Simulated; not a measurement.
# F6FeSn, PBE with spin-orbit coupling: a self-consistent calculation at fixed positions

Program: an electronic-structure code (development build), plane waves with its own PAW datasets. The cell is strained, with displaced atoms. It was generated, and needn't be a real material.

## Input

Lengths are in Å, energies in eV and positions fractional. Keys for the starting density, mixing and convergence are left out.

```yaml
crystal:
  lattice:
    - [5.286774, -0.001576, 0.011115]
    - [-2.644752, 4.548548, -0.015675]
    - [-2.633955, 1.506316, 4.73231]
  atoms:
    - { symbol: F, position: [0.461802, 0.996585, 0.27032] }
    - { symbol: F, position: [0.002074, 0.118648, 0.289377] }
    - { symbol: F, position: [0.83253, 0.629809, 0.204899] }
    - { symbol: F, position: [0.616958, 0.071069, 0.768392] }
    - { symbol: F, position: [0.012051, 0.755648, 0.788063] }
    - { symbol: F, position: [0.214404, 0.379521, 0.805073] }
    - { symbol: Fe, position: [0.485104, 0.510118, 0.477039], spin: 4, spin_axis: [-0.46855, 0.26796, 0.84182] }
    - { symbol: Sn, position: [0.988129, 0.005995, 0.003146] }
kpoints:
  mp_grid: { grid: [4, 4, 4], shift: [0.5, 0.5, 0.0] }
magnetization:
  noncollinear: true
  spin_orbit: true
scf:
  occupations: { method: fermi_dirac }
hamiltonian:
  pseudopotentials: { kind: paw_fr }
  xc: pbe
basis:
  ecutwfc: 420
```

## Result

- Free energy: -15354.8437 eV per cell, -1919.3555 eV per atom (its zero depends on the PAW datasets)
- Energy extrapolated to zero smearing: -15354.7997 eV per cell
- Valence electrons: 72
- k-points at the start of the run: 64
- Spin: spinor wavefunctions
- Total spin moment of the cell: about (-1.5, 3.3, -1.6) μB

Electrons near each atom are the smooth valence density's integral over a sphere (radii in Å: F 0.96, Fe 1.40, Sn 1.40). The spheres may overlap, only waves up to 11 Å⁻¹ are summed, and the values aren't ionic charges. The spin moments are the program's own, under a smooth weight round each atom that overlaps its neighbours', so an atom can show some of a neighbour's spin and they needn't add up to the total.

| Atom | Electrons | Spin moment (x, y, z), μB |
|---|---|---|
| F 1 | 6.63 | -0.03, 0.07, -0.04 |
| F 2 | 6.73 | -0.02, 0.03, -0.02 |
| F 3 | 6.84 | -0.01, 0.02, -0.01 |
| F 4 | 6.75 | -0.02, 0.05, -0.02 |
| F 5 | 6.63 | -0.02, 0.04, -0.02 |
| F 6 | 6.76 | -0.01, 0.03, -0.01 |
| Fe 7 | 14.40 | -1.36, 2.93, -1.40 |
| Sn 8 | 13.56 | 0.00, 0.01, 0.00 |

Long-wave Fourier components of the smooth valence density, as its integral over the cell times exp(-iG·r), in electrons:

| h k l | d, Å | Re | Im |
|---|---|---|---|
| 0 0 1 | 4.741 | 1.20 | -2.21 |
| 1 0 0 | 4.352 | 3.52 | 1.03 |
| 1 -1 -1 | 4.345 | 1.27 | 2.57 |
| 0 1 0 | 4.337 | 5.12 | 0.19 |
| 1 -1 0 | 3.856 | 19.0 | 0.75 |
| 1 0 -1 | 3.842 | 17.8 | 0.52 |
| 0 1 1 | 3.824 | 18.9 | -2.51 |
| 1 0 1 | 2.808 | 24.2 | 2.79 |
| 0 1 -1 | 2.807 | 14.0 | 3.51 |
| 1 -1 -2 | 2.799 | 26.3 | 1.51 |
| 2 -1 -1 | 2.643 | 4.09 | 5.35 |
| 1 -2 -1 | 2.631 | 5.23 | 6.65 |
| 1 1 0 | 2.629 | 5.93 | 7.08 |
| 1 -1 1 | 2.422 | -5.37 | -6.48 |

This state isn't known to be the ground state.
